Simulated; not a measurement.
# BaAlGeH, r2SCAN: a self-consistent calculation at fixed positions

Program: an electronic-structure code (development build), plane waves with its own PAW datasets. The cell is strained, with displaced atoms. It was generated, and needn't be a real material.

## Input

Lengths are in Å, energies in eV and positions fractional. Keys for the starting density, mixing and convergence are left out.

```yaml
crystal:
  lattice:
    - [2.218321, 3.84482, -0.052144]
    - [-2.141067, 3.800217, -0.025545]
    - [-0.031933, -0.053848, 5.236761]
  atoms:
    - { symbol: Ba, position: [0.000414, 0.005123, 0.014111] }
    - { symbol: Al, position: [0.667222, 0.648833, 0.5164] }
    - { symbol: Ge, position: [0.314292, 0.347694, 0.446455] }
    - { symbol: H, position: [0.687207, 0.643667, 0.876322] }
kpoints:
  mp_grid: { grid: [5, 5, 4], shift: [0.0, 0.5, 0.5] }
magnetization:
  spin_polarized: false
scf:
  occupations: { method: fermi_dirac }
  lower_state_search: "off"
hamiltonian:
  pseudopotentials: { kind: paw }
  xc: r2scan
basis:
  ecutwfc: 500
```

## Result

- Free energy: -10826.0878 eV per cell, -2706.5219 eV per atom (its zero depends on the PAW datasets)
- Energy extrapolated to zero smearing: -10826.0868 eV per cell
- Valence electrons: 28
- k-points at the start of the run: 50
- Spin: not polarised

Electrons near each atom are the smooth valence density's integral over a sphere (radii in Å: Ba 1.40, Al 1.40, Ge 1.40, H 0.66). The spheres may overlap, only waves up to 11 Å⁻¹ are summed, and the values aren't ionic charges.

| Atom | Electrons |
|---|---|
| Ba 1 | 7.37 |
| Al 2 | 2.08 |
| Ge 3 | 13.05 |
| H 4 | 0.67 |

Long-wave Fourier components of the smooth valence density, as its integral over the cell times exp(-iG·r), in electrons:

| h k l | d, Å | Re | Im |
|---|---|---|---|
| 0 0 1 | 5.236 | -5.97 | -3.81 |
| 1 1 0 | 3.821 | -1.77 | 7.57 |
| 1 0 0 | 3.819 | -0.31 | -8.52 |
| 0 1 0 | 3.754 | -2.65 | -7.66 |
| 1 1 -1 | 3.117 | 5.18 | -9.22 |
| 1 0 -1 | 3.116 | 11.0 | 7.94 |
| 1 1 1 | 3.057 | 11.6 | -6.91 |
| 1 0 1 | 3.056 | 3.65 | 9.33 |
| 0 1 1 | 3.051 | 5.64 | 8.67 |
| 0 1 -1 | 3.050 | 11.9 | 6.29 |
| 0 0 2 | 2.618 | 9.58 | 5.76 |
| 2 1 0 | 2.219 | 9.75 | 1.03 |
| 1 1 -2 | 2.180 | 1.88 | 8.17 |
| 1 2 0 | 2.180 | 9.63 | -0.49 |

This state isn't known to be the ground state.
